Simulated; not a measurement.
# I2O4Sr2Tl2, r2SCAN: a self-consistent calculation at fixed positions

Program: an electronic-structure code (development build), plane waves with its own PAW datasets. The cell is a slab in vacuum. It was generated, and needn't be a real material.

## Input

Lengths are in Å, energies in eV and positions fractional. Keys for the starting density, mixing and convergence are left out.

```yaml
crystal:
  lattice:
    - [5.923838, 0.0, 0.0]
    - [-0.042007, -5.72696, 0.0]
    - [0.0, 0.0, 18.194965]
  atoms:
    - { symbol: I, position: [0.827008, 0.769381, 0.317525] }
    - { symbol: I, position: [0.349543, 0.242288, 0.314103] }
    - { symbol: O, position: [0.052977, 0.022724, 0.128014] }
    - { symbol: O, position: [0.593249, 0.504181, 0.121903] }
    - { symbol: O, position: [0.576301, 0.995856, 0.122188] }
    - { symbol: O, position: [0.083345, 0.49909, 0.128441] }
    - { symbol: Sr, position: [0.327788, 0.766931, 0.19673] }
    - { symbol: Sr, position: [0.349856, 0.235085, 0.05884] }
    - { symbol: Tl, position: [0.798111, 0.751381, 0.068874] }
    - { symbol: Tl, position: [0.804708, 0.232636, 0.183337] }
kpoints:
  mp_grid: { grid: [3, 3, 1], shift: [0.5, 0.0, 0.0] }
magnetization:
  spin_polarized: false
scf:
  occupations: { method: fermi_dirac }
  lower_state_search: "off"
hamiltonian:
  pseudopotentials: { kind: paw }
  xc: r2scan
basis:
  ecutwfc: 500
```

## Result

- Free energy: -47359.2872 eV per cell, -4735.9287 eV per atom (its zero depends on the PAW datasets)
- Energy extrapolated to zero smearing: -47359.1661 eV per cell
- Valence electrons: 104
- k-points at the start of the run: 5
- Spin: not polarised

Electrons near each atom are the smooth valence density's integral over a sphere (radii in Å: I 1.40, O 0.95, Sr 1.40, Tl 1.40). The spheres may overlap, only waves up to 11 Å⁻¹ are summed, and the values aren't ionic charges.

| Atom | Electrons |
|---|---|
| I 1 | 15.01 |
| I 2 | 15.02 |
| O 3 | 5.59 |
| O 4 | 5.65 |
| O 5 | 5.72 |
| O 6 | 5.52 |
| Sr 7 | 8.07 |
| Sr 8 | 8.16 |
| Tl 9 | 11.32 |
| Tl 10 | 11.16 |

Long-wave Fourier components of the smooth valence density, as its integral over the cell times exp(-iG·r), in electrons:

| h k l | d, Å | Re | Im |
|---|---|---|---|
| 0 0 1 | 18.195 | 32.2 | -77.4 |
| 0 0 2 | 9.098 | -22.3 | -29.8 |
| 0 0 3 | 6.065 | 1.05 | -16.9 |
| 1 0 0 | 5.924 | -2.52 | 9.36 |
| 0 1 0 | 5.727 | 5.12 | -0.40 |
| 1 0 1 | 5.633 | 5.78 | 6.94 |
| 1 0 -1 | 5.633 | -6.34 | 4.01 |
| 0 1 1 | 5.463 | -0.96 | -3.97 |
| 0 1 -1 | 5.463 | 1.72 | 4.47 |
| 1 0 2 | 4.964 | 6.09 | -0.55 |
| 1 0 -2 | 4.964 | -6.26 | 2.13 |
| 0 1 2 | 4.847 | -3.38 | 2.95 |
| 0 1 -2 | 4.847 | -1.25 | 2.86 |
| 0 0 4 | 4.549 | -24.3 | -26.7 |

This state isn't known to be the ground state.
